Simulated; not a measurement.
# Ce2Ag2Sn2, PBE: a self-consistent calculation at fixed positions

Program: an electronic-structure code (development build), plane waves with its own PAW datasets. The cell is a known structure type with other elements put in, then strained and with its atoms displaced. It was generated, and needn't be a real material.

## Input

Lengths are in Å, energies in eV and positions fractional. Keys for the starting density, mixing and convergence are left out.

```yaml
crystal:
  lattice:
    - [2.298045, 4.108323, 0.048059]
    - [-2.378623, 4.154845, 0.091519]
    - [-0.073745, 0.136741, 8.132322]
  atoms:
    - { symbol: Ce, position: [0.023442, 0.983806, 0.244052] }
    - { symbol: Ce, position: [0.001403, 0.963676, 0.752714] }
    - { symbol: Ag, position: [0.363072, 0.33974, 0.998652] }
    - { symbol: Ag, position: [0.67006, 0.643959, 0.497719] }
    - { symbol: Sn, position: [0.323574, 0.353281, 0.445001] }
    - { symbol: Sn, position: [0.645209, 0.658522, 0.959655] }
kpoints:
  mp_grid: { grid: [5, 5, 3], shift: [0.0, 0.0, 0.0] }
magnetization:
  spin_polarized: false
scf:
  occupations: { method: fermi_dirac }
  lower_state_search: "off"
hamiltonian:
  pseudopotentials: { kind: paw }
  xc: pbe
basis:
  ecutwfc: 420
```

## Result

- Free energy: -40383.0753 eV per cell, -6730.5125 eV per atom (its zero depends on the PAW datasets)
- Energy extrapolated to zero smearing: -40382.7739 eV per cell
- Valence electrons: 90
- k-points at the start of the run: 38
- Spin: not polarised

Electrons near each atom are the smooth valence density's integral over a sphere (radii in Å: Ce 1.40, Ag 1.40, Sn 1.40). The spheres may overlap, only waves up to 11 Å⁻¹ are summed, and the values aren't ionic charges.

| Atom | Electrons |
|---|---|
| Ce 1 | 9.29 |
| Ce 2 | 9.27 |
| Ag 3 | 18.21 |
| Ag 4 | 18.15 |
| Sn 5 | 12.42 |
| Sn 6 | 12.46 |

Long-wave Fourier components of the smooth valence density, as its integral over the cell times exp(-iG·r), in electrons:

| h k l | d, Å | Re | Im |
|---|---|---|---|
| 0 0 1 | 8.128 | 0.91 | -1.24 |
| 1 1 0 | 4.129 | -4.66 | 1.26 |
| 0 1 0 | 4.103 | -15.6 | 1.86 |
| 0 0 2 | 4.064 | 33.2 | 11.9 |
| 1 0 0 | 4.035 | -14.3 | -0.34 |
| 1 1 1 | 3.732 | 6.04 | 10.7 |
| 0 1 1 | 3.711 | -3.22 | -7.77 |
| 1 1 -1 | 3.633 | -0.62 | 9.53 |
| 0 1 -1 | 3.616 | 6.97 | -8.94 |
| 1 0 1 | 3.616 | -9.06 | -7.98 |
| 1 0 -1 | 3.613 | 1.60 | -8.07 |
| 1 1 2 | 2.946 | -23.0 | -5.32 |
| 0 1 2 | 2.935 | -29.7 | -6.90 |
| 1 0 2 | 2.865 | -27.7 | -2.90 |

This state isn't known to be the ground state.
